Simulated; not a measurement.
# CrF6MgN, r2SCAN +U: a self-consistent calculation at fixed positions

Program: an electronic-structure code (development build), plane waves with its own PAW datasets. The cell is a crystal's, with a point defect. It was generated, and needn't be a real material.

## Input

Lengths are in Å, energies in eV and positions fractional. Keys for the starting density, mixing and convergence are left out.

```yaml
crystal:
  lattice:
    - [5.310808, -0.111616, 0.020516]
    - [-2.752066, 4.734446, 0.034697]
    - [0.082097, -3.074418, 4.549893]
  atoms:
    - { symbol: Cr, position: [0.999528, 0.98035, 0.01356] }
    - { symbol: F, position: [0.257208, 0.947487, 0.806008] }
    - { symbol: F, position: [0.877206, 0.094044, 0.750107] }
    - { symbol: F, position: [0.663343, 0.537348, 0.78849] }
    - { symbol: F, position: [0.757617, 0.123933, 0.237471] }
    - { symbol: F, position: [0.147547, 0.893072, 0.238674] }
    - { symbol: F, position: [0.357553, 0.514131, 0.248934] }
    - { symbol: Mg, position: [0.497955, 0.03136, 0.507342] }
    - { symbol: "N", position: [0.681938, 0.364491, 0.100029] }
kpoints:
  mp_grid: { grid: [4, 5, 4], shift: [0.0, 0.0, 0.5] }
magnetization:
  spin_polarized: false
scf:
  occupations: { method: fermi_dirac, width: 0.1146 }
  lower_state_search: "off"
hamiltonian:
  pseudopotentials: { kind: paw }
  xc: r2scan
  hubbard:
    projectors: all-electron-ortho-atomic
    sites: [{ species: Cr, l: d, u_eff: 5.08 }]
basis:
  ecutwfc: 500
```

## Result

- Free energy: -10545.1407 eV per cell, -1171.6823 eV per atom (its zero depends on the PAW datasets)
- Energy extrapolated to zero smearing: -10545.0154 eV per cell
- Valence electrons: 71
- k-points at the start of the run: 40
- Spin: not polarised

Electrons near each atom are the smooth valence density's integral over a sphere (radii in Å: Cr 1.40, F 0.96, Mg 1.40, N 1.02). The spheres may overlap, only waves up to 11 Å⁻¹ are summed, and the values aren't ionic charges.

| Atom | Electrons |
|---|---|
| Cr 1 | 14.34 |
| F 2 | 6.75 |
| F 3 | 6.69 |
| F 4 | 6.76 |
| F 5 | 6.71 |
| F 6 | 6.77 |
| F 7 | 6.68 |
| Mg 8 | 9.27 |
| N 9 | 4.02 |

Eigenvalues of the Hubbard occupation matrices (for one spin):

- Cr 1 3d: 0.10 0.17 0.18 0.61 0.96

Long-wave Fourier components of the smooth valence density, as its integral over the cell times exp(-iG·r), in electrons:

| h k l | d, Å | Re | Im |
|---|---|---|---|
| 0 0 1 | 4.579 | 10.9 | -3.40 |
| 1 -1 0 | 4.451 | 4.09 | -7.02 |
| 0 1 -1 | 4.399 | 3.43 | -1.26 |
| 1 0 0 | 4.328 | 2.43 | 3.31 |
| 0 1 0 | 3.900 | 23.4 | -2.93 |
| 1 -1 1 | 3.875 | 21.4 | -1.54 |
| 1 0 -1 | 3.756 | 21.4 | 1.37 |
| 1 -1 -1 | 2.776 | 9.81 | -7.54 |
| 1 0 1 | 2.760 | 9.16 | 2.00 |
| 0 1 -2 | 2.742 | 12.0 | 0.22 |
| 1 -2 1 | 2.738 | 2.42 | -0.70 |
| 2 -1 0 | 2.654 | 5.02 | 0.79 |
| 1 1 -1 | 2.640 | 4.79 | 3.41 |
| 0 1 1 | 2.389 | 0.44 | 3.36 |

This state isn't known to be the ground state.
